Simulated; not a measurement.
# Fe2Ti2O6, CAM-B3LYP: a self-consistent calculation at fixed positions

Program: an electronic-structure code (development build), plane waves with its own PAW datasets. The cell is strained, with displaced atoms. It was generated, and needn't be a real material.

## Input

Lengths are in Å, energies in eV and positions fractional. Keys for the starting density, mixing and convergence are left out.

```yaml
crystal:
  lattice:
    - [2.678063, 4.535968, -0.071723]
    - [-2.634862, 4.511026, -0.061641]
    - [-0.023426, -3.084598, 4.785741]
  atoms:
    - { symbol: Fe, position: [0.284647, 0.323203, 0.877508] }
    - { symbol: Fe, position: [0.773707, 0.772112, 0.365982] }
    - { symbol: Ti, position: [0.993374, 0.012347, 0.981076] }
    - { symbol: Ti, position: [0.502741, 0.47815, 0.477336] }
    - { symbol: O, position: [0.125193, 0.378799, 0.183589] }
    - { symbol: O, position: [0.722371, 0.132187, 0.23572] }
    - { symbol: O, position: [0.34019, 0.738031, 0.197036] }
    - { symbol: O, position: [0.227107, 0.859853, 0.699135] }
    - { symbol: O, position: [0.858617, 0.625153, 0.723632] }
    - { symbol: O, position: [0.608431, 0.211503, 0.692733] }
kpoints:
  mp_grid: { grid: [3, 3, 2], shift: [0, 0, 0] }
magnetization:
  spin_polarized: false
scf:
  occupations: { method: methfessel_paxton, width: 0.0162 }
hamiltonian:
  pseudopotentials: { kind: paw }
  xc: cam_b3lyp
basis:
  ecutwfc: 420
```

## Result

The hybrid ran on the mesh above. Its free energy and density were then corrected to a 4×4×4 mesh, by adding the change that a BLYP run showed between the two meshes.

- Free energy: -17404.6326 eV per cell, -1740.4633 eV per atom (its zero depends on the PAW datasets)
- Valence electrons: 92
- k-points at the start of the run: 10
- Spin: not polarised

Electrons near each atom are the smooth valence density's integral over a sphere (radii in Å: Fe 1.40, Ti 1.40, O 0.95). The spheres may overlap, only waves up to 11 Å⁻¹ are summed, and the values aren't ionic charges.

| Atom | Electrons |
|---|---|
| Fe 1 | 15.44 |
| Fe 2 | 15.25 |
| Ti 3 | 11.13 |
| Ti 4 | 11.45 |
| O 5 | 5.75 |
| O 6 | 5.71 |
| O 7 | 5.73 |
| O 8 | 5.67 |
| O 9 | 5.73 |
| O 10 | 5.73 |

Long-wave Fourier components of the smooth valence density, as its integral over the cell times exp(-iG·r), in electrons:

| h k l | d, Å | Re | Im |
|---|---|---|---|
| 0 0 1 | 4.740 | 0.66 | -0.75 |
| 1 0 0 | 4.354 | -0.96 | -0.17 |
| 1 1 -1 | 4.346 | 1.58 | 0.47 |
| 0 1 0 | 4.329 | -3.74 | -0.21 |
| 1 0 -1 | 3.894 | 0.80 | -19.0 |
| 0 1 -1 | 3.860 | -3.48 | -14.1 |
| 1 1 0 | 3.766 | -1.64 | 15.3 |
| 1 1 -2 | 2.835 | 20.4 | 15.0 |
| 1 0 1 | 2.789 | 22.8 | -17.7 |
| 0 1 1 | 2.788 | 17.3 | -15.8 |
| 1 -1 0 | 2.656 | 20.9 | 1.36 |
| 2 1 -1 | 2.632 | 21.3 | 1.79 |
| 1 2 -1 | 2.611 | 22.7 | -0.54 |
| 1 0 -2 | 2.439 | 3.02 | -1.31 |

This state isn't known to be the ground state.
